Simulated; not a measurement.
# TiO2Ag2, HSE06: a self-consistent calculation at fixed positions

Program: an electronic-structure code (development build), plane waves with its own PAW datasets. The cell is a known structure type with other elements put in, at an estimated volume. It was generated, and needn't be a real material.

## Input

Lengths are in Å, energies in eV and positions fractional. Keys for the starting density, mixing and convergence are left out.

```yaml
crystal:
  lattice:
    - [0.0, 3.020727, 0.0]
    - [4.574453, 0.0, 0.0]
    - [2.287227, 1.510364, -4.969724]
  atoms:
    - { symbol: Ti, position: [0.0, 0.0, 0.0], spin: 1.0 }
    - { symbol: O, position: [0.3627, 0.8627, 0.2746], spin: 0.0 }
    - { symbol: O, position: [0.6373, 0.1373, 0.7254], spin: 0.0 }
    - { symbol: Ag, position: [0.35758, 0.35758, 0.28484], spin: 0.0 }
    - { symbol: Ag, position: [0.64242, 0.64242, 0.71516], spin: 0.0 }
kpoints:
  mp_grid: { grid: [4, 3, 2], shift: [0, 0, 0] }
magnetization:
  spin_polarized: true
scf:
  occupations: { method: fermi_dirac }
hamiltonian:
  pseudopotentials: { kind: paw }
  xc: hse06
basis:
  ecutwfc: 420
```

## Result

The hybrid ran on the mesh above. Its free energy and density were then corrected to a 6×4×4 mesh, by adding the change that a PBE run showed between the two meshes.

- Free energy: -18821.8283 eV per cell, -3764.3657 eV per atom (its zero depends on the PAW datasets)
- Valence electrons: 62
- Spin: collinear, with every site's spin moment under 0.01 μB

Electrons near each atom are the smooth valence density's integral over a sphere (radii in Å: Ti 1.40, O 0.95, Ag 1.40). The spheres may overlap, only waves up to 11 Å⁻¹ are summed, and the values aren't ionic charges.

| Atom | Electrons |
|---|---|
| Ti 1 | 11.17 |
| O 2 | 5.69 |
| O 3 | 5.69 |
| Ag 4 | 18.04 |
| Ag 5 | 18.04 |

Long-wave Fourier components of the smooth valence density, as its integral over the cell times exp(-iG·r), in electrons:

| h k l | d, Å | Re | Im |
|---|---|---|---|
| 0 0 1 | 4.970 | 1.00 | 0.00 |
| 0 1 1 | 4.155 | -3.49 | 0.00 |
| 0 1 0 | 4.155 | -3.49 | 0.00 |
| 1 0 1 | 2.890 | -14.1 | 0.00 |
| 1 0 0 | 2.890 | -14.1 | 0.00 |
| 0 1 2 | 2.683 | 20.3 | 0.00 |
| 0 1 -1 | 2.683 | 20.3 | 0.00 |
| 1 1 1 | 2.521 | 20.2 | 0.00 |
| 1 -1 0 | 2.521 | 20.2 | 0.00 |
| 0 0 2 | 2.485 | -20.8 | 0.00 |
| 0 2 1 | 2.287 | 32.8 | 0.00 |
| 1 1 0 | 2.248 | 2.32 | 0.00 |
| 1 1 2 | 2.248 | 2.33 | 0.00 |
| 1 -1 1 | 2.248 | 2.33 | 0.00 |

This state isn't known to be the ground state. A hybrid can settle in a wrong state on a partly filled d or f shell, so these values are doubtful.
